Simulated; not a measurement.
# F6FeNb, a composed functional: a self-consistent calculation at fixed positions

Program: an electronic-structure code (development build), plane waves with its own PAW datasets. The cell is strained, with displaced atoms. It was generated, and needn't be a real material.

## Input

Lengths are in Å, energies in eV and positions fractional. Keys for the starting density, mixing and convergence are left out.

```yaml
crystal:
  lattice:
    - [5.568377, -0.021076, 0.023322]
    - [-2.802441, 4.851416, 0.007724]
    - [-2.77009, 1.643535, 4.842628]
  atoms:
    - { symbol: F, position: [0.335409, 0.245708, 0.26064] }
    - { symbol: F, position: [0.740755, 0.834827, 0.259981] }
    - { symbol: F, position: [0.176895, 0.657697, 0.265846] }
    - { symbol: F, position: [0.644837, 0.750976, 0.739463] }
    - { symbol: F, position: [0.254396, 0.167068, 0.751081] }
    - { symbol: F, position: [0.818562, 0.341452, 0.727467] }
    - { symbol: Fe, position: [0.001617, 0.012407, 0.987175] }
    - { symbol: Nb, position: [0.508733, 0.497131, 0.507594] }
kpoints:
  mp_grid: { grid: [4, 4, 4], shift: [0.0, 0.0, 0.0] }
magnetization:
  spin_polarized: false
scf:
  occupations: { method: tetrahedron }
  lower_state_search: "off"
hamiltonian:
  pseudopotentials: { kind: paw }
  xc:
    exchange: { pbe: { weight: 1.0, kappa: 0.506, mu: 0.1282 } }
    correlation: lda
basis:
  ecutwfc: 420
```

## Result

- Free energy: -13855.5594 eV per cell, -1731.9449 eV per atom (its zero depends on the PAW datasets)
- Valence electrons: 71
- k-points at the start of the run: 36
- Spin: not polarised

Electrons near each atom are the smooth valence density's integral over a sphere (radii in Å: F 0.96, Fe 1.40, Nb 1.40). The spheres may overlap, only waves up to 11 Å⁻¹ are summed, and the values aren't ionic charges.

| Atom | Electrons |
|---|---|
| F 1 | 6.68 |
| F 2 | 6.69 |
| F 3 | 6.68 |
| F 4 | 6.68 |
| F 5 | 6.70 |
| F 6 | 6.72 |
| Fe 7 | 15.26 |
| Nb 8 | 11.51 |

Long-wave Fourier components of the smooth valence density, as its integral over the cell times exp(-iG·r), in electrons:

| h k l | d, Å | Re | Im |
|---|---|---|---|
| 0 0 1 | 4.848 | 1.44 | 1.47 |
| 1 -1 -1 | 4.590 | 3.66 | -0.04 |
| 1 0 0 | 4.583 | 2.09 | -0.06 |
| 0 1 0 | 4.582 | 3.95 | -1.23 |
| 0 1 1 | 4.045 | 30.4 | -0.49 |
| 1 -1 0 | 4.037 | 29.4 | 0.87 |
| 1 0 -1 | 3.992 | 29.7 | -1.24 |
| 1 0 1 | 2.916 | 9.65 | -0.97 |
| 1 -1 -2 | 2.903 | 9.97 | -2.52 |
| 0 1 -1 | 2.896 | 10.4 | -1.38 |
| 1 -2 -1 | 2.801 | 3.96 | 0.47 |
| 2 -1 -1 | 2.784 | 3.38 | -0.91 |
| 1 1 0 | 2.783 | 4.40 | -1.82 |
| 0 1 2 | 2.502 | 3.81 | 1.85 |

This state isn't known to be the ground state.
